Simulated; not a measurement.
# O2NiNa, ωPBEh: a self-consistent calculation at fixed positions

Program: an electronic-structure code (development build), plane waves with its own PAW datasets. The cell matches entry 4124638 of the Crystallography Open Database, at 0.995 times its volume per atom.

## Input

Lengths are in Å, energies in eV and positions fractional. Keys for the starting density, mixing and convergence are left out.

```yaml
crystal:
  lattice:
    - [0.0, 2.854855, 0.0]
    - [2.660206, -1.427428, 0.0]
    - [-0.706068, 1.427428, -5.226582]
  atoms:
    - { symbol: O, position: [0.278, 0.761, 0.205] }
    - { symbol: O, position: [0.722, 0.239, 0.795] }
    - { symbol: Ni, position: [0.0, 0.0, 0.0], spin: 2.0 }
    - { symbol: Na, position: [0.5, 0.5, 0.5] }
kpoints:
  mp_grid: { grid: [7, 7, 4], shift: [0, 0, 0] }
magnetization:
  spin_polarized: true
scf:
  occupations: { method: fermi_dirac }
hamiltonian:
  pseudopotentials: { kind: paw }
  xc: wpbeh
basis:
  ecutwfc: 420
```

## Result

- Free energy: -8460.4882 eV per cell, -2115.1221 eV per atom (its zero depends on the PAW datasets)
- Energy extrapolated to zero smearing: -8460.4882 eV per cell
- Valence electrons: 39
- k-points at the start of the run: 99
- Spin: collinear
- Total spin moment of the cell: about 1.0 μB

Electrons near each atom are the smooth valence density's integral over a sphere (radii in Å: O 0.95, Ni 1.38, Na 1.40). The spheres may overlap, only waves up to 11 Å⁻¹ are summed, and the values aren't ionic charges. The spin moments are the program's own, from other spheres that don't overlap.

| Atom | Electrons | Spin moment, μB |
|---|---|---|
| O 1 | 5.69 | 0.03 |
| O 2 | 5.69 | 0.03 |
| Ni 3 | 18.03 | 0.92 |
| Na 4 | 8.64 | 0.00 |

Long-wave Fourier components of the smooth valence density, as its integral over the cell times exp(-iG·r), in electrons:

| h k l | d, Å | Re | Im |
|---|---|---|---|
| 0 0 1 | 5.227 | 11.2 | 0.00 |
| 0 1 0 | 2.636 | 6.79 | 0.00 |
| 0 0 2 | 2.613 | 11.8 | 0.00 |
| 0 1 -1 | 2.492 | 10.9 | 0.00 |
| 1 -1 1 | 2.477 | 4.64 | 0.00 |
| 1 0 0 | 2.477 | 4.64 | 0.00 |
| 1 -1 0 | 2.406 | 10.4 | 0.00 |
| 1 0 1 | 2.406 | 10.4 | 0.00 |
| 0 1 1 | 2.236 | 23.8 | 0.00 |
| 1 0 -1 | 2.101 | 22.2 | 0.00 |
| 1 -1 2 | 2.101 | 22.2 | 0.00 |
| 0 1 -2 | 1.994 | 1.57 | 0.00 |
| 1 0 2 | 1.978 | 2.84 | 0.00 |
| 1 -1 -1 | 1.978 | 2.84 | 0.00 |

This state isn't known to be the ground state.
